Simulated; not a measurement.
# O6Re2TeMg, r2SCAN: a self-consistent calculation at fixed positions

Program: an electronic-structure code (development build), plane waves with its own PAW datasets. The cell is a known structure type with other elements put in, then strained and with its atoms displaced. It was generated, and needn't be a real material.

## Input

Lengths are in Å, energies in eV and positions fractional. Keys for the starting density, mixing and convergence are left out.

```yaml
crystal:
  lattice:
    - [0.02761, 3.889459, 3.576819]
    - [3.752652, 0.016799, 3.587631]
    - [3.659274, 3.806893, 0.110177]
  atoms:
    - { symbol: O, position: [0.759555, 0.214311, 0.264316] }
    - { symbol: O, position: [0.255135, 0.728616, 0.261439] }
    - { symbol: O, position: [0.218047, 0.765222, 0.721732] }
    - { symbol: O, position: [0.743269, 0.211551, 0.761743] }
    - { symbol: O, position: [0.243073, 0.279076, 0.711274] }
    - { symbol: O, position: [0.758468, 0.743357, 0.24791] }
    - { symbol: Re, position: [0.228629, 0.259935, 0.251508] }
    - { symbol: Re, position: [0.750808, 0.758361, 0.719845] }
    - { symbol: Te, position: [0.483183, 0.497337, 0.516553] }
    - { symbol: Mg, position: [0.990638, 0.001063, 0.009358] }
kpoints:
  mp_grid: { grid: [4, 4, 4], shift: [0.0, 0.5, 0.0] }
magnetization:
  spin_polarized: false
scf:
  occupations: { method: cold, width: 0.2234 }
  lower_state_search: "off"
hamiltonian:
  pseudopotentials: { kind: paw }
  xc: r2scan
basis:
  ecutwfc: 500
```

## Result

- Free energy: -34074.5007 eV per cell, -3407.4501 eV per atom (its zero depends on the PAW datasets)
- Energy extrapolated to zero smearing: -34074.5023 eV per cell
- Valence electrons: 92
- k-points at the start of the run: 32
- Spin: not polarised

Electrons near each atom are the smooth valence density's integral over a sphere (radii in Å: O 0.95, Re 1.40, Te 1.40, Mg 1.40). The spheres may overlap, only waves up to 11 Å⁻¹ are summed, and the values aren't ionic charges.

| Atom | Electrons |
|---|---|
| O 1 | 5.83 |
| O 2 | 5.85 |
| O 3 | 5.92 |
| O 4 | 5.78 |
| O 5 | 6.11 |
| O 6 | 5.90 |
| Re 7 | 13.19 |
| Re 8 | 13.21 |
| Te 9 | 16.77 |
| Mg 10 | 11.74 |

Long-wave Fourier components of the smooth valence density, as its integral over the cell times exp(-iG·r), in electrons:

| h k l | d, Å | Re | Im |
|---|---|---|---|
| 1 1 1 | 4.312 | -4.15 | -0.48 |
| 0 1 0 | 4.283 | -2.49 | 0.02 |
| 1 0 0 | 4.260 | -0.41 | -0.59 |
| 0 0 1 | 4.138 | -7.88 | 0.31 |
| 1 0 1 | 3.838 | 8.28 | -0.12 |
| 0 1 1 | 3.690 | 8.61 | -1.48 |
| 1 1 0 | 3.525 | 8.25 | 5.46 |
| 1 -1 0 | 2.685 | 21.6 | 5.01 |
| 1 1 2 | 2.636 | 20.8 | 0.84 |
| 2 1 1 | 2.632 | 20.3 | 4.22 |
| 1 2 1 | 2.593 | 20.2 | 1.32 |
| 0 1 -1 | 2.561 | 20.3 | -1.05 |
| 1 0 -1 | 2.507 | 19.3 | 3.53 |
| 2 0 1 | 2.309 | 3.51 | 0.15 |

This state isn't known to be the ground state.
